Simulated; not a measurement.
# YP2, a composed functional: a self-consistent calculation at fixed positions

Program: an electronic-structure code (development build), plane waves with its own PAW datasets. The cell is a known structure type with other elements put in, at an estimated volume. It was generated, and needn't be a real material.

## Input

Lengths are in Å, energies in eV and positions fractional. Keys for the starting density, mixing and convergence are left out.

```yaml
crystal:
  lattice:
    - [0.0, 3.049083, 3.049083]
    - [3.049083, 0.0, 3.049083]
    - [3.049083, 3.049083, 0.0]
  atoms:
    - { symbol: "Y", position: [0.0, 0.0, 0.0] }
    - { symbol: P, position: [0.25, 0.25, 0.25] }
    - { symbol: P, position: [0.75, 0.75, 0.75] }
kpoints:
  mp_grid: { grid: [5, 5, 5], shift: [0.0, 0.0, 0.0] }
magnetization:
  spin_polarized: false
scf:
  occupations: { method: fermi_dirac }
  lower_state_search: "off"
hamiltonian:
  pseudopotentials: { kind: paw }
  xc:
    exchange: { pbe: { weight: 1.0, kappa: 1.261, mu: 0.1387 } }
    correlation: lyp
basis:
  ecutwfc: 420
```

## Result

- Free energy: -5283.9860 eV per cell, -1761.3287 eV per atom (its zero depends on the PAW datasets)
- Energy extrapolated to zero smearing: -5283.9332 eV per cell
- Valence electrons: 21
- k-points at the start of the run: 10
- Spin: not polarised

Electrons near each atom are the smooth valence density's integral over a sphere (radii in Å: Y 1.40, P 1.39). The spheres may overlap, only waves up to 11 Å⁻¹ are summed, and the values aren't ionic charges.

| Atom | Electrons |
|---|---|
| Y 1 | 9.33 |
| P 2 | 4.56 |
| P 3 | 4.56 |

Long-wave Fourier components of the smooth valence density, as its integral over the cell times exp(-iG·r), in electrons:

| h k l | d, Å | Re | Im |
|---|---|---|---|
| 0 1 0 | 3.521 | 6.25 | 0.00 |
| 1 0 0 | 3.521 | 6.25 | 0.00 |
| 0 0 1 | 3.521 | 6.25 | 0.00 |
| 1 1 1 | 3.521 | 6.25 | 0.00 |
| 0 1 1 | 3.049 | 1.66 | 0.00 |
| 1 0 1 | 3.049 | 1.66 | 0.00 |
| 1 1 0 | 3.049 | 1.66 | 0.00 |
| 1 -1 0 | 2.156 | 4.39 | 0.00 |
| 0 1 -1 | 2.156 | 4.39 | 0.00 |
| 1 0 -1 | 2.156 | 4.39 | 0.00 |
| 1 2 1 | 2.156 | 4.39 | 0.00 |
| 2 1 1 | 2.156 | 4.39 | 0.00 |
| 1 1 2 | 2.156 | 4.39 | 0.00 |
| 1 -1 1 | 1.839 | 2.31 | 0.00 |

This state isn't known to be the ground state.
